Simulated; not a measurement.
# Pd6Nd2, PBE: a self-consistent calculation at fixed positions

Program: an electronic-structure code (development build), plane waves with its own PAW datasets. The cell matches entry 1537706 of the Crystallography Open Database, at 0.971 times its volume per atom.

## Input

Lengths are in Å, energies in eV and positions fractional. Keys for the starting density, mixing and convergence are left out.

```yaml
crystal:
  lattice:
    - [8.19226911, 0.0, 0.0]
    - [0.0, 4.09613455, 0.0]
    - [0.0, 0.0, 4.09613455]
  atoms:
    - { symbol: Pd, position: [0.0, 0.5, 0.5], spin: 1.0 }
    - { symbol: Pd, position: [0.5, 0.5, 0.5], spin: -1.0 }
    - { symbol: Pd, position: [0.25, 0.0, 0.5], spin: 1.0 }
    - { symbol: Pd, position: [0.75, 0.0, 0.5], spin: -1.0 }
    - { symbol: Pd, position: [0.25, 0.5, 0.0], spin: 1.0 }
    - { symbol: Pd, position: [0.75, 0.5, 0.0], spin: -1.0 }
    - { symbol: Nd, position: [0.0, 0.0, 0.0], spin: 3.0 }
    - { symbol: Nd, position: [0.5, 0.0, 0.0], spin: -3.0 }
kpoints:
  mp_grid: { grid: [3, 5, 5], shift: [0.5, 0.5, 0.5] }
magnetization:
  spin_polarized: true
scf:
  occupations: { method: fermi_dirac, width: 0.074 }
hamiltonian:
  pseudopotentials: { kind: paw }
  xc: pbe
basis:
  ecutwfc: 420
```

## Result

- Free energy: -56504.8151 eV per cell, -7063.1019 eV per atom (its zero depends on the PAW datasets)
- Energy extrapolated to zero smearing: -56504.7782 eV per cell
- Valence electrons: 136
- k-points at the start of the run: 38 (the crystal's symmetry wasn't imposed)
- Spin: collinear
- Total spin moment of the cell: about 0.0 μB

Electrons near each atom are the smooth valence density's integral over a sphere (radii in Å: Pd 1.40, Nd 1.40). The spheres may overlap, only waves up to 11 Å⁻¹ are summed, and the values aren't ionic charges. The spin moments are the program's own, from other spheres that don't overlap.

| Atom | Electrons | Spin moment, μB |
|---|---|---|
| Pd 1 | 17.37 | -0.03 |
| Pd 2 | 17.37 | 0.03 |
| Pd 3 | 17.37 | 0.00 |
| Pd 4 | 17.37 | 0.00 |
| Pd 5 | 17.37 | 0.00 |
| Pd 6 | 17.37 | 0.00 |
| Nd 7 | 11.77 | 2.97 |
| Nd 8 | 11.77 | -2.97 |

Long-wave Fourier components of the smooth valence density, as its integral over the cell times exp(-iG·r), in electrons:

| h k l | d, Å | Re | Im |
|---|---|---|---|
| 2 0 0 | 4.096 | -10.3 | 0.00 |
| 0 0 1 | 4.096 | -10.3 | 0.00 |
| 0 1 0 | 4.096 | -10.3 | 0.00 |
| 2 0 1 | 2.896 | -10.1 | 0.00 |
| 2 0 -1 | 2.896 | -10.1 | 0.00 |
| 2 1 0 | 2.896 | -10.1 | 0.00 |
| 2 -1 0 | 2.896 | -10.1 | 0.00 |
| 0 1 1 | 2.896 | -10.1 | 0.00 |
| 0 1 -1 | 2.896 | -10.1 | 0.00 |
| 2 1 1 | 2.365 | 64.5 | 0.00 |
| 2 1 -1 | 2.365 | 64.5 | 0.00 |
| 2 -1 1 | 2.365 | 64.5 | 0.00 |
| 2 -1 -1 | 2.365 | 64.5 | 0.00 |
| 4 0 0 | 2.048 | 52.6 | 0.00 |

This state isn't known to be the ground state. An open f shell has many self-consistent states, and a run often ends in a higher one.
